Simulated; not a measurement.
# Al2V2F8, r2SCAN: a self-consistent calculation at fixed positions

Program: an electronic-structure code (development build), plane waves with its own PAW datasets. The cell is a known structure type with other elements put in, at an estimated volume. It was generated, and needn't be a real material.

## Input

Lengths are in Å, energies in eV and positions fractional. Keys for the starting density, mixing and convergence are left out.

```yaml
crystal:
  lattice:
    - [2.840008, 4.203093, 0.0]
    - [2.840008, -4.203093, 0.0]
    - [0.0, 0.0, -6.515486]
  atoms:
    - { symbol: Al, position: [0.0, 0.0, 0.0] }
    - { symbol: Al, position: [0.0, 0.0, 0.5] }
    - { symbol: V, position: [0.3617, 0.6383, 0.75] }
    - { symbol: V, position: [0.6383, 0.3617, 0.25] }
    - { symbol: F, position: [0.7399, 0.7737, 0.75] }
    - { symbol: F, position: [0.2601, 0.2263, 0.25] }
    - { symbol: F, position: [0.7737, 0.7399, 0.25] }
    - { symbol: F, position: [0.2263, 0.2601, 0.75] }
    - { symbol: F, position: [0.7492, 0.2508, 0.0427] }
    - { symbol: F, position: [0.2508, 0.7492, 0.5427] }
    - { symbol: F, position: [0.2508, 0.7492, 0.9573] }
    - { symbol: F, position: [0.7492, 0.2508, 0.4573] }
kpoints:
  mp_grid: { grid: [4, 4, 3], shift: [0.5, 0.5, 0.5] }
magnetization:
  spin_polarized: false
scf:
  occupations: { method: fermi_dirac }
  lower_state_search: "off"
hamiltonian:
  pseudopotentials: { kind: paw }
  xc: r2scan
basis:
  ecutwfc: 500
```

## Result

- Free energy: -13389.2299 eV per cell, -1115.7692 eV per atom (its zero depends on the PAW datasets)
- Energy extrapolated to zero smearing: -13388.9828 eV per cell
- Valence electrons: 88
- k-points at the start of the run: 12
- Spin: not polarised

Electrons near each atom are the smooth valence density's integral over a sphere (radii in Å: Al 1.40, V 1.40, F 0.96). The spheres may overlap, only waves up to 11 Å⁻¹ are summed, and the values aren't ionic charges.

| Atom | Electrons |
|---|---|
| Al 1 | 2.14 |
| Al 2 | 2.14 |
| V 3 | 15.13 |
| V 4 | 15.13 |
| F 5 | 6.83 |
| F 6 | 6.83 |
| F 7 | 6.83 |
| F 8 | 6.83 |
| F 9 | 6.89 |
| F 10 | 6.89 |
| F 11 | 6.89 |
| F 12 | 6.89 |

Long-wave Fourier components of the smooth valence density, as its integral over the cell times exp(-iG·r), in electrons:

| h k l | d, Å | Re | Im |
|---|---|---|---|
| 0 1 0 | 4.706 | -9.74 | 0.00 |
| 1 0 0 | 4.706 | -9.74 | 0.00 |
| 1 -1 0 | 4.203 | -1.62 | 0.00 |
| 0 1 1 | 3.815 | -20.9 | 0.00 |
| 0 1 -1 | 3.815 | 20.9 | 0.00 |
| 1 0 1 | 3.815 | 20.9 | 0.00 |
| 1 0 -1 | 3.815 | -20.9 | 0.00 |
| 1 -1 1 | 3.532 | -23.2 | 0.00 |
| 1 -1 -1 | 3.532 | 23.2 | 0.00 |
| 0 0 2 | 3.258 | -19.5 | 0.00 |
| 1 1 0 | 2.840 | 16.9 | 0.00 |
| 0 1 2 | 2.679 | 9.72 | 0.00 |
| 0 1 -2 | 2.679 | 9.72 | 0.00 |
| 1 0 2 | 2.679 | 9.72 | 0.00 |

This state isn't known to be the ground state.
